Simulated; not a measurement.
# Ru6Er2B4, PBE: a self-consistent calculation at fixed positions

Program: an electronic-structure code (development build), plane waves with its own PAW datasets. The cell is a known structure type with other elements put in, at an estimated volume. It was generated, and needn't be a real material.

## Input

Lengths are in Å, energies in eV and positions fractional. Keys for the starting density, mixing and convergence are left out.

```yaml
crystal:
  lattice:
    - [0.0, 9.40701204, 0.0]
    - [5.43114714, 0.0, 0.0]
    - [0.0, 0.0, 2.99553446]
  atoms:
    - { symbol: Ru, position: [0.0, 0.5, 0.5], spin: 2.0 }
    - { symbol: Ru, position: [0.5, 0.0, 0.5], spin: -2.0 }
    - { symbol: Ru, position: [0.25, 0.25, 0.5], spin: 2.0 }
    - { symbol: Ru, position: [0.75, 0.75, 0.5], spin: -2.0 }
    - { symbol: Ru, position: [0.25, 0.75, 0.5], spin: 2.0 }
    - { symbol: Ru, position: [0.75, 0.25, 0.5], spin: -2.0 }
    - { symbol: Er, position: [0.0, 0.0, 0.0], spin: 3.0 }
    - { symbol: Er, position: [0.5, 0.5, 0.0], spin: -3.0 }
    - { symbol: B, position: [0.33335, 0.99995, 0.0] }
    - { symbol: B, position: [0.83335, 0.49995, 0.0] }
    - { symbol: B, position: [0.16665, 0.49995, 0.0] }
    - { symbol: B, position: [0.66665, 0.99995, 0.0] }
kpoints:
  mp_grid: { grid: [2, 4, 6], shift: [0.0, 0.0, 0.0] }
magnetization:
  spin_polarized: true
scf:
  occupations: { method: gaussian, width: 0.2342 }
hamiltonian:
  pseudopotentials: { kind: paw }
  xc: pbe
basis:
  ecutwfc: 420
```

## Result

- Free energy: -60075.2644 eV per cell, -5006.2720 eV per atom (its zero depends on the PAW datasets)
- Energy extrapolated to zero smearing: -60075.1212 eV per cell
- Valence electrons: 152
- k-points at the start of the run: 28 (the crystal's symmetry wasn't imposed)
- Spin: collinear
- Total spin moment of the cell: about 0.0 μB

Electrons near each atom are the smooth valence density's integral over a sphere (radii in Å: Ru 1.40, Er 1.40, B 1.15). The spheres may overlap, only waves up to 11 Å⁻¹ are summed, and the values aren't ionic charges. The spin moments are the program's own, from other spheres that don't overlap.

| Atom | Electrons | Spin moment, μB |
|---|---|---|
| Ru 1 | 15.60 | 0.02 |
| Ru 2 | 15.60 | -0.02 |
| Ru 3 | 15.60 | 0.00 |
| Ru 4 | 15.60 | 0.00 |
| Ru 5 | 15.60 | 0.00 |
| Ru 6 | 15.60 | 0.00 |
| Er 7 | 20.05 | 2.68 |
| Er 8 | 20.05 | -2.68 |
| B 9 | 3.25 | 0.00 |
| B 10 | 3.25 | 0.00 |
| B 11 | 3.25 | 0.00 |
| B 12 | 3.25 | 0.00 |

Long-wave Fourier components of the smooth valence density, as its integral over the cell times exp(-iG·r), in electrons:

| h k l | d, Å | Re | Im |
|---|---|---|---|
| 1 1 0 | 4.704 | 6.02 | 0.00 |
| 1 -1 0 | 4.704 | 6.02 | 0.00 |
| 2 0 0 | 4.704 | 6.03 | 0.00 |
| 0 0 1 | 2.995 | -23.4 | 0.00 |
| 0 2 0 | 2.716 | 13.8 | 0.00 |
| 3 1 0 | 2.716 | 13.8 | 0.00 |
| 3 -1 0 | 2.716 | 13.8 | 0.00 |
| 1 1 1 | 2.527 | 39.6 | 0.00 |
| 1 1 -1 | 2.527 | 39.6 | 0.00 |
| 1 -1 1 | 2.527 | 39.6 | 0.00 |
| 1 -1 -1 | 2.527 | 39.6 | 0.00 |
| 2 0 1 | 2.527 | 39.6 | 0.00 |
| 2 0 -1 | 2.527 | 39.6 | 0.00 |
| 2 2 0 | 2.352 | 66.1 | 0.00 |

This state isn't known to be the ground state. An open f shell has many self-consistent states, and a run often ends in a higher one.
